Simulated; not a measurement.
# Pb2Cd4Y4, r2SCAN: a self-consistent calculation at fixed positions

Program: an electronic-structure code (development build), plane waves with its own PAW datasets. The cell is a crystal's, with a point defect. It was generated, and needn't be a real material.

## Input

Lengths are in Å, energies in eV and positions fractional. Keys for the starting density, mixing and convergence are left out.

```yaml
crystal:
  lattice:
    - [8.181792, -0.022549, 0.04415]
    - [-0.022549, 8.140444, -0.051693]
    - [0.021842, -0.025574, 3.995811]
  atoms:
    - { symbol: Pb, position: [0.401125, 0.876434, 0.988027] }
    - { symbol: Cd, position: [0.134325, 0.370582, 0.998128] }
    - { symbol: Cd, position: [0.62382, 0.131692, 0.00403] }
    - { symbol: Cd, position: [0.876207, 0.630627, 0.007894] }
    - { symbol: Cd, position: [0.006434, 0.004687, 0.987352] }
    - { symbol: Pb, position: [0.497911, 0.499974, 0.97219] }
    - { symbol: "Y", position: [0.162111, 0.665994, 0.502862] }
    - { symbol: "Y", position: [0.325701, 0.173871, 0.509838] }
    - { symbol: "Y", position: [0.82418, 0.322805, 0.540654] }
    - { symbol: "Y", position: [0.663375, 0.827184, 0.500479] }
kpoints:
  mp_grid: { grid: [3, 3, 5], shift: [0.0, 0.5, 0.5] }
magnetization:
  spin_polarized: false
scf:
  occupations: { method: fermi_dirac }
  lower_state_search: "off"
hamiltonian:
  pseudopotentials: { kind: paw }
  xc: r2scan
basis:
  ecutwfc: 500
```

## Result

- Free energy: -72356.5891 eV per cell, -7235.6589 eV per atom (its zero depends on the PAW datasets)
- Energy extrapolated to zero smearing: -72356.4774 eV per cell
- Valence electrons: 152
- k-points at the start of the run: 23
- Spin: not polarised

Electrons near each atom are the smooth valence density's integral over a sphere (radii in Å: Pb 1.40, Cd 1.40, Y 1.40). The spheres may overlap, only waves up to 11 Å⁻¹ are summed, and the values aren't ionic charges.

| Atom | Electrons |
|---|---|
| Pb 1 | 12.36 |
| Cd 2 | 18.92 |
| Cd 3 | 18.97 |
| Cd 4 | 18.89 |
| Cd 5 | 18.64 |
| Pb 6 | 12.05 |
| Y 7 | 8.76 |
| Y 8 | 8.80 |
| Y 9 | 8.75 |
| Y 10 | 8.84 |

Long-wave Fourier components of the smooth valence density, as its integral over the cell times exp(-iG·r), in electrons:

| h k l | d, Å | Re | Im |
|---|---|---|---|
| 1 0 0 | 8.181 | 8.27 | 4.11 |
| 0 1 0 | 8.140 | 2.02 | -5.75 |
| 1 -1 0 | 5.786 | -5.70 | 1.05 |
| 1 1 0 | 5.755 | -15.6 | 6.73 |
| 2 0 0 | 4.091 | 12.9 | -8.74 |
| 0 2 0 | 4.070 | 6.84 | -7.50 |
| 0 0 1 | 3.995 | 54.9 | 4.98 |
| 2 -1 0 | 3.663 | 29.7 | -9.74 |
| 1 -2 0 | 3.652 | -13.8 | -3.25 |
| 2 1 0 | 3.647 | -10.9 | -0.67 |
| 1 2 0 | 3.636 | 25.3 | -1.68 |
| 1 0 1 | 3.606 | 9.44 | 3.58 |
| 0 1 -1 | 3.605 | 0.59 | -4.86 |
| 1 0 -1 | 3.575 | 8.67 | 4.49 |

This state isn't known to be the ground state.
